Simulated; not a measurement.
# Be18O18, r2SCAN +U: a self-consistent calculation at fixed positions

Program: an electronic-structure code (development build), plane waves with its own PAW datasets. The cell is a crystal's, with a point defect. It was generated, and needn't be a real material.

## Input

Lengths are in Å, energies in eV and positions fractional. Keys for the starting density, mixing and convergence are left out.

```yaml
crystal:
  lattice:
    - [8.13474076, 0.0, 0.0]
    - [-4.06737038, 7.04489215, 0.0]
    - [0.0, 0.0, 4.37920211]
  atoms:
    - { symbol: Be, position: [0.111111111, 0.888888889, 0.0] }
    - { symbol: Be, position: [0.111111111, 0.222222222, 0.0] }
    - { symbol: Be, position: [0.123143527, 0.561571764, 0.006551651] }
    - { symbol: Be, position: [0.444444444, 0.888888889, 0.0] }
    - { symbol: Be, position: [0.444444444, 0.222222222, 0.0] }
    - { symbol: Be, position: [0.444444444, 0.555555556, 0.0] }
    - { symbol: Be, position: [0.777777778, 0.888888889, 0.0] }
    - { symbol: Be, position: [0.77176157, 0.210189806, 0.006551651] }
    - { symbol: Be, position: [0.77176157, 0.561571764, 0.006551651] }
    - { symbol: Be, position: [0.222222222, 0.777777778, 0.5] }
    - { symbol: Be, position: [0.222222222, 0.111111111, 0.5] }
    - { symbol: Be, position: [0.222222222, 0.444444444, 0.5] }
    - { symbol: Be, position: [0.555555556, 0.777777778, 0.5] }
    - { symbol: Be, position: [0.555555556, 0.111111111, 0.5] }
    - { symbol: Be, position: [0.555555556, 0.444444444, 0.5] }
    - { symbol: Be, position: [0.888888889, 0.777777778, 0.5] }
    - { symbol: Be, position: [0.888888889, 0.111111111, 0.5] }
    - { symbol: Be, position: [0.888888889, 0.444444444, 0.479564553] }
    - { symbol: O, position: [0.111111111, 0.888888889, 0.379] }
    - { symbol: O, position: [0.111111111, 0.222222222, 0.379] }
    - { symbol: O, position: [0.111111111, 0.555555556, 0.379] }
    - { symbol: O, position: [0.444444444, 0.888888889, 0.379] }
    - { symbol: O, position: [0.444444444, 0.222222222, 0.379] }
    - { symbol: O, position: [0.444444444, 0.555555556, 0.379] }
    - { symbol: O, position: [0.777777778, 0.888888889, 0.379] }
    - { symbol: O, position: [0.777777778, 0.222222222, 0.379] }
    - { symbol: O, position: [0.777777778, 0.555555556, 0.379] }
    - { symbol: O, position: [0.222222222, 0.777777778, 0.879] }
    - { symbol: O, position: [0.222222222, 0.111111111, 0.879] }
    - { symbol: O, position: [0.222222222, 0.444444444, 0.879] }
    - { symbol: O, position: [0.555555556, 0.777777778, 0.879] }
    - { symbol: O, position: [0.555555556, 0.111111111, 0.879] }
    - { symbol: O, position: [0.555555556, 0.444444444, 0.879] }
    - { symbol: O, position: [0.888888889, 0.777777778, 0.879] }
    - { symbol: O, position: [0.888888889, 0.111111111, 0.879] }
    - { symbol: O, position: [0.888888889, 0.444444444, 0.879], spin: 1.0 }
kpoints:
  mp_grid: { grid: [3, 3, 4], shift: [0.0, 0.0, 0.5] }
magnetization:
  spin_polarized: true
scf:
  occupations: { method: gaussian, width: 0.0188 }
hamiltonian:
  pseudopotentials: { kind: paw }
  xc: r2scan
  hubbard:
    projectors: all-electron-ortho-atomic
    sites: [{ species: O, l: p, u_eff: 6.69 }]
basis:
  ecutwfc: 500
total_charge: 1
```

## Result

- Free energy: -11956.2856 eV per cell, -332.1190 eV per atom (its zero depends on the PAW datasets)
- Energy extrapolated to zero smearing: -11956.2856 eV per cell
- Valence electrons: 143
- k-points at the start of the run: 18 (the crystal's symmetry wasn't imposed)
- Spin: collinear
- Total spin moment of the cell: about 1.0 μB

Electrons near each atom are the smooth valence density's integral over a sphere (radii in Å: Be 1.31, O 0.95). The spheres may overlap, only waves up to 11 Å⁻¹ are summed, and the values aren't ionic charges. The spin moments are the program's own, from other spheres that don't overlap.

| Atom | Electrons | Spin moment, μB |
|---|---|---|
| Be 1 | 4.28 | 0.00 |
| Be 2 | 4.28 | 0.00 |
| Be 3 | 4.27 | 0.00 |
| Be 4 | 4.27 | 0.00 |
| Be 5 | 4.28 | 0.00 |
| Be 6 | 4.28 | 0.00 |
| Be 7 | 4.27 | 0.00 |
| Be 8 | 4.20 | 0.01 |
| Be 9 | 4.27 | 0.00 |
| Be 10 | 4.28 | 0.00 |
| Be 11 | 4.28 | 0.00 |
| Be 12 | 4.28 | 0.00 |
| Be 13 | 4.29 | 0.00 |
| Be 14 | 4.28 | 0.00 |
| Be 15 | 4.28 | 0.00 |
| Be 16 | 4.28 | 0.00 |
| Be 17 | 4.28 | 0.00 |
| Be 18 | 4.29 | 0.00 |
| O 19 | 6.02 | 0.00 |
| O 20 | 6.02 | 0.00 |
| O 21 | 6.03 | 0.01 |
| O 22 | 6.02 | 0.00 |
| O 23 | 6.02 | 0.00 |
| O 24 | 6.02 | 0.00 |
| O 25 | 6.02 | 0.00 |
| O 26 | 6.03 | 0.02 |
| O 27 | 6.03 | 0.01 |
| O 28 | 6.02 | 0.02 |
| O 29 | 6.02 | 0.00 |
| O 30 | 6.03 | 0.00 |
| O 31 | 6.02 | 0.00 |
| O 32 | 6.02 | 0.02 |
| O 33 | 6.03 | 0.00 |
| O 34 | 6.02 | 0.02 |
| O 35 | 6.02 | 0.02 |
| O 36 | 5.63 | 0.68 |

Long-wave Fourier components of the smooth valence density, as its integral over the cell times exp(-iG·r), in electrons:

| h k l | d, Å | Re | Im |
|---|---|---|---|
| 1 0 0 | 7.045 | -0.43 | -0.30 |
| 1 -1 0 | 7.045 | 0.47 | 0.22 |
| 0 1 0 | 7.045 | 0.41 | 0.21 |
| 0 0 1 | 4.379 | -0.32 | -0.53 |
| 2 -1 0 | 4.067 | 0.26 | 0.44 |
| 1 1 0 | 4.067 | 0.20 | 0.37 |
| 1 -2 0 | 4.067 | -0.42 | 0.01 |
| 1 0 1 | 3.719 | -0.05 | -0.48 |
| 1 0 -1 | 3.719 | -0.56 | 0.10 |
| 1 -1 1 | 3.719 | 0.19 | 0.53 |
| 1 -1 -1 | 3.719 | 0.44 | -0.20 |
| 0 1 1 | 3.719 | 0.14 | 0.44 |
| 0 1 -1 | 3.719 | 0.41 | -0.19 |
| 2 0 0 | 3.522 | -0.12 | -0.52 |

This state isn't known to be the ground state.
